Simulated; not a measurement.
# Ca2Au4Ge4, RPBE: a self-consistent calculation at fixed positions

Program: an electronic-structure code (development build), plane waves with its own PAW datasets. The cell is disordered. It was generated, and needn't be a real material.

## Input

Lengths are in Å, energies in eV and positions fractional. Keys for the starting density, mixing and convergence are left out.

```yaml
crystal:
  lattice:
    - [5.817814, 0.128887, -1.281428]
    - [-0.563039, 5.328914, 0.523836]
    - [-0.776015, -0.153287, 6.939806]
  atoms:
    - { symbol: Ca, position: [0.14711, 0.387389, 0.01609] }
    - { symbol: Ca, position: [0.690633, 0.138436, 0.141847] }
    - { symbol: Au, position: [0.307401, 0.730599, 0.603121] }
    - { symbol: Au, position: [0.937755, 0.880528, 0.881707] }
    - { symbol: Au, position: [0.706174, 0.476992, 0.666195] }
    - { symbol: Au, position: [0.864809, 0.626128, 0.343499] }
    - { symbol: Ge, position: [0.324777, 0.223874, 0.439771] }
    - { symbol: Ge, position: [0.575185, 0.646728, 0.974735] }
    - { symbol: Ge, position: [0.967792, 0.171857, 0.566791] }
    - { symbol: Ge, position: [0.291432, 0.851828, 0.225841] }
kpoints:
  mp_grid: { grid: [3, 4, 3], shift: [0.0, 0.5, 0.0] }
magnetization:
  spin_polarized: false
scf:
  occupations: { method: fermi_dirac }
  lower_state_search: "off"
hamiltonian:
  pseudopotentials: { kind: paw }
  xc: rpbe
basis:
  ecutwfc: 420
```

## Result

- Free energy: -73499.6673 eV per cell, -7349.9667 eV per atom (its zero depends on the PAW datasets)
- Energy extrapolated to zero smearing: -73499.5895 eV per cell
- Valence electrons: 152
- k-points at the start of the run: 18
- Spin: not polarised

Electrons near each atom are the smooth valence density's integral over a sphere (radii in Å: Ca 1.40, Au 1.40, Ge 1.40). The spheres may overlap, only waves up to 11 Å⁻¹ are summed, and the values aren't ionic charges.

| Atom | Electrons |
|---|---|
| Ca 1 | 8.58 |
| Ca 2 | 8.53 |
| Au 3 | 17.88 |
| Au 4 | 17.95 |
| Au 5 | 17.95 |
| Au 6 | 17.87 |
| Ge 7 | 12.91 |
| Ge 8 | 13.05 |
| Ge 9 | 12.89 |
| Ge 10 | 12.93 |

Long-wave Fourier components of the smooth valence density, as its integral over the cell times exp(-iG·r), in electrons:

| h k l | d, Å | Re | Im |
|---|---|---|---|
| 0 0 1 | 6.601 | -14.2 | 4.79 |
| 1 0 0 | 5.623 | 9.97 | 5.27 |
| 0 1 0 | 5.348 | -10.7 | 21.8 |
| 1 0 -1 | 5.163 | 8.48 | 7.80 |
| 0 1 1 | 4.276 | 5.34 | 5.82 |
| 0 1 -1 | 4.044 | 9.39 | 19.7 |
| 1 -1 0 | 4.036 | 9.36 | -13.0 |
| 1 -1 -1 | 3.951 | 21.2 | -2.09 |
| 1 0 1 | 3.736 | -12.4 | 14.2 |
| 1 1 0 | 3.732 | 12.9 | -21.0 |
| 1 1 -1 | 3.515 | -5.76 | -10.1 |
| 1 0 -2 | 3.346 | 6.11 | -25.7 |
| 0 0 2 | 3.300 | 12.0 | -6.37 |
| 1 -1 1 | 3.091 | 1.56 | 26.9 |

This state isn't known to be the ground state.
